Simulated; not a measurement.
# Nd2Fe2Si4, a composed functional +U: a self-consistent calculation at fixed positions

Program: an electronic-structure code (development build), plane waves with its own PAW datasets. The cell is strained, with displaced atoms. It was generated, and needn't be a real material.

## Input

Lengths are in Å, energies in eV and positions fractional. Keys for the starting density, mixing and convergence are left out.

```yaml
crystal:
  lattice:
    - [4.049564, -0.009988, -0.016657]
    - [2.045504, -8.447233, 0.230639]
    - [0.016346, 0.113034, -4.039495]
  atoms:
    - { symbol: Nd, position: [0.132443, 0.787113, 0.74278] }
    - { symbol: Nd, position: [0.83163, 0.218906, 0.299654] }
    - { symbol: Fe, position: [0.750968, 0.523968, 0.808992] }
    - { symbol: Fe, position: [0.241651, 0.512632, 0.311208] }
    - { symbol: Si, position: [0.460155, 0.071507, 0.774198] }
    - { symbol: Si, position: [0.581202, 0.927005, 0.282707] }
    - { symbol: Si, position: [0.262143, 0.365264, 0.720961] }
    - { symbol: Si, position: [0.729619, 0.635968, 0.278055] }
kpoints:
  mp_grid: { grid: [5, 2, 5], shift: [0.5, 0.5, 0.5] }
magnetization:
  spin_polarized: false
scf:
  occupations: { method: gaussian, width: 0.2135 }
hamiltonian:
  pseudopotentials: { kind: paw }
  xc: { exchange: r2scan, correlation: pbe }
  hubbard:
    projectors: all-electron-ortho-atomic
    sites: [{ species: Nd, l: f, u_eff: 4.64 }]
basis:
  ecutwfc: 500
```

## Result

- Free energy: -26208.9287 eV per cell, -3276.1161 eV per atom (its zero depends on the PAW datasets)
- Energy extrapolated to zero smearing: -26208.8255 eV per cell
- Valence electrons: 76
- k-points at the start of the run: 25
- Spin: not polarised

Electrons near each atom are the smooth valence density's integral over a sphere (radii in Å: Nd 1.40, Fe 1.40, Si 1.40). The spheres may overlap, only waves up to 11 Å⁻¹ are summed, and the values aren't ionic charges.

| Atom | Electrons |
|---|---|
| Nd 1 | 11.63 |
| Nd 2 | 11.62 |
| Fe 3 | 16.16 |
| Fe 4 | 16.20 |
| Si 5 | 3.59 |
| Si 6 | 3.62 |
| Si 7 | 3.86 |
| Si 8 | 4.22 |

Eigenvalues of the Hubbard occupation matrices (for one spin):

- Nd 1 4f: 0.01 0.01 0.01 0.01 0.01 0.67 0.98
- Nd 2 4f: 0.01 0.01 0.01 0.01 0.01 0.69 0.98

Long-wave Fourier components of the smooth valence density, as the integral over the cell of the density times exp(-iG·r), in electrons:

| h k l | d, Å | Re | Im |
|---|---|---|---|
| 0 1 0 | 8.432 | -23.4 | 3.46 |
| 0 2 0 | 4.216 | 11.5 | -5.49 |
| 0 0 1 | 4.035 | -4.20 | 0.49 |
| 1 1 0 | 3.942 | 7.77 | 2.11 |
| 1 0 0 | 3.933 | 7.02 | 1.67 |
| 0 1 -1 | 3.722 | 12.4 | 1.74 |
| 0 1 1 | 3.562 | -12.1 | 2.52 |
| 1 2 0 | 3.294 | 0.09 | -0.37 |
| 1 -1 0 | 3.277 | -9.12 | -0.95 |
| 0 2 -1 | 3.001 | 6.06 | 0.06 |
| 1 0 1 | 2.847 | -9.82 | 7.46 |
| 0 2 1 | 2.836 | -2.06 | -0.59 |
| 1 1 -1 | 2.827 | -16.8 | -5.67 |
| 1 1 1 | 2.813 | 11.9 | -9.84 |

This state isn't known to be the ground state. Spin polarisation was switched off, and a magnetic state may lie much lower.
